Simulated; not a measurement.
# LuBi2O4Br, a composed functional: a self-consistent calculation at fixed positions

Program: an electronic-structure code (development build), plane waves with its own PAW datasets. The cell is strained, with displaced atoms. It was generated, and needn't be a real material.

## Input

Lengths are in Å, energies in eV and positions fractional. Keys for the starting density, mixing and convergence are left out.

```yaml
crystal:
  lattice:
    - [3.904693, -0.002247, -0.010105]
    - [-0.002247, 3.909662, -0.001003]
    - [-0.023994, -0.002383, 9.261562]
  atoms:
    - { symbol: Lu, position: [0.041999, 0.951627, 0.004724] }
    - { symbol: Bi, position: [0.468368, 0.461011, 0.77272] }
    - { symbol: Bi, position: [0.516728, 0.513437, 0.283034] }
    - { symbol: O, position: [0.47945, 0.957003, 0.844078] }
    - { symbol: O, position: [0.030045, 0.42071, 0.872611] }
    - { symbol: O, position: [0.459465, 0.009798, 0.121127] }
    - { symbol: O, position: [0.898617, 0.464385, 0.127333] }
    - { symbol: Br, position: [0.002307, 0.94188, 0.499516] }
kpoints:
  mp_grid: { grid: [5, 5, 2], shift: [0.5, 0.5, 0.5] }
magnetization:
  spin_polarized: false
scf:
  occupations: { method: fermi_dirac }
  lower_state_search: "off"
hamiltonian:
  pseudopotentials: { kind: paw }
  xc: { exchange: r2scan, correlation: pbesol }
basis:
  ecutwfc: 500
```

## Result

- Free energy: -44690.4551 eV per cell, -5586.3069 eV per atom (its zero depends on the PAW datasets)
- Energy extrapolated to zero smearing: -44690.4551 eV per cell
- Valence electrons: 86
- k-points at the start of the run: 25
- Spin: not polarised

Electrons near each atom are the smooth valence density's integral over a sphere (radii in Å: Lu 1.40, Bi 1.40, O 0.95, Br 1.40). The spheres may overlap, only waves up to 11 Å⁻¹ are summed, and the values aren't ionic charges.

| Atom | Electrons |
|---|---|
| Lu 1 | 23.22 |
| Bi 2 | 13.10 |
| Bi 3 | 12.56 |
| O 4 | 5.87 |
| O 5 | 5.87 |
| O 6 | 5.74 |
| O 7 | 5.73 |
| Br 8 | 6.09 |

Long-wave Fourier components of the smooth valence density, as its integral over the cell times exp(-iG·r), in electrons:

| h k l | d, Å | Re | Im |
|---|---|---|---|
| 0 0 1 | 9.261 | 32.1 | 0.28 |
| 0 0 2 | 4.631 | 3.09 | 5.71 |
| 0 1 0 | 3.910 | 3.93 | 3.25 |
| 1 0 0 | 3.905 | 2.86 | -5.93 |
| 1 0 -1 | 3.605 | 10.1 | -4.40 |
| 0 1 -1 | 3.603 | 12.3 | 1.44 |
| 0 1 1 | 3.601 | 17.8 | 2.36 |
| 1 0 1 | 3.591 | 20.0 | -5.92 |
| 0 0 3 | 3.087 | 1.37 | -5.14 |
| 1 0 -2 | 2.993 | 32.3 | 1.44 |
| 0 1 -2 | 2.988 | 32.0 | 13.2 |
| 0 1 2 | 2.987 | 32.6 | 0.89 |
| 1 0 2 | 2.978 | 38.0 | -8.73 |
| 1 -1 0 | 2.764 | 14.7 | -9.94 |

This state isn't known to be the ground state.
